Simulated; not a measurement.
# Ba3As4Li4, r2SCAN: a self-consistent calculation at fixed positions

Program: an electronic-structure code (development build), plane waves with its own PAW datasets. The cell is a slab in vacuum. It was generated, and needn't be a real material.

## Input

Lengths are in Å, energies in eV and positions fractional. Keys for the starting density, mixing and convergence are left out.

```yaml
crystal:
  lattice:
    - [7.519879, 0.0, 0.0]
    - [3.655507, -8.164404, 0.0]
    - [0.0, 0.0, 13.113329]
  atoms:
    - { symbol: Ba, position: [0.906853, 0.104008, 0.214916] }
    - { symbol: Ba, position: [0.59364, 0.868549, 0.213381] }
    - { symbol: Ba, position: [0.369303, 0.307075, 0.112021] }
    - { symbol: As, position: [0.626335, 0.041324, 0.035287] }
    - { symbol: As, position: [0.311931, 0.004348, 0.031233] }
    - { symbol: As, position: [0.140727, 0.668001, 0.283898] }
    - { symbol: As, position: [0.771832, 0.470159, 0.122828] }
    - { symbol: Li, position: [0.501288, 0.556164, 0.309469] }
    - { symbol: Li, position: [0.934894, 0.4733, 0.303487] }
    - { symbol: Li, position: [0.372814, 0.65393, 0.070768] }
    - { symbol: Li, position: [0.961672, 0.670713, 0.099765] }
kpoints:
  mp_grid: { grid: [3, 3, 1], shift: [0.0, 0.5, 0.0] }
magnetization:
  spin_polarized: false
scf:
  occupations: { method: fermi_dirac }
  lower_state_search: "off"
hamiltonian:
  pseudopotentials: { kind: paw }
  xc: r2scan
basis:
  ecutwfc: 500
```

## Result

- Free energy: -38174.6509 eV per cell, -3470.4228 eV per atom (its zero depends on the PAW datasets)
- Energy extrapolated to zero smearing: -38174.6146 eV per cell
- Valence electrons: 102
- k-points at the start of the run: 5
- Spin: not polarised

Electrons near each atom are the smooth valence density's integral over a sphere (radii in Å: Ba 1.40, As 1.40, Li 1.40). The spheres may overlap, only waves up to 11 Å⁻¹ are summed, and the values aren't ionic charges.

| Atom | Electrons |
|---|---|
| Ba 1 | 7.34 |
| Ba 2 | 7.46 |
| Ba 3 | 7.52 |
| As 4 | 14.23 |
| As 5 | 13.97 |
| As 6 | 13.90 |
| As 7 | 13.93 |
| Li 8 | 2.51 |
| Li 9 | 2.49 |
| Li 10 | 2.38 |
| Li 11 | 2.51 |

Long-wave Fourier components of the smooth valence density, as the integral over the cell of the density times exp(-iG·r), in electrons:

| h k l | d, Å | Re | Im |
|---|---|---|---|
| 0 0 1 | 13.113 | 50.6 | -63.0 |
| 0 1 0 | 8.164 | 8.37 | 4.23 |
| 0 1 1 | 6.931 | 26.9 | -2.78 |
| 0 1 -1 | 6.931 | 10.1 | -17.8 |
| 1 0 0 | 6.863 | -8.96 | 2.76 |
| 1 1 0 | 6.797 | -9.02 | 2.18 |
| 0 0 2 | 6.557 | -1.29 | -34.9 |
| 1 0 1 | 6.081 | -14.7 | 1.72 |
| 1 0 -1 | 6.081 | -21.8 | 9.72 |
| 1 1 1 | 6.035 | -10.3 | -8.31 |
| 1 1 -1 | 6.035 | -18.5 | -6.10 |
| 0 1 2 | 5.112 | 11.2 | -17.0 |
| 0 1 -2 | 5.112 | 33.7 | -11.2 |
| 1 0 2 | 4.741 | -7.41 | 8.96 |

This state isn't known to be the ground state.
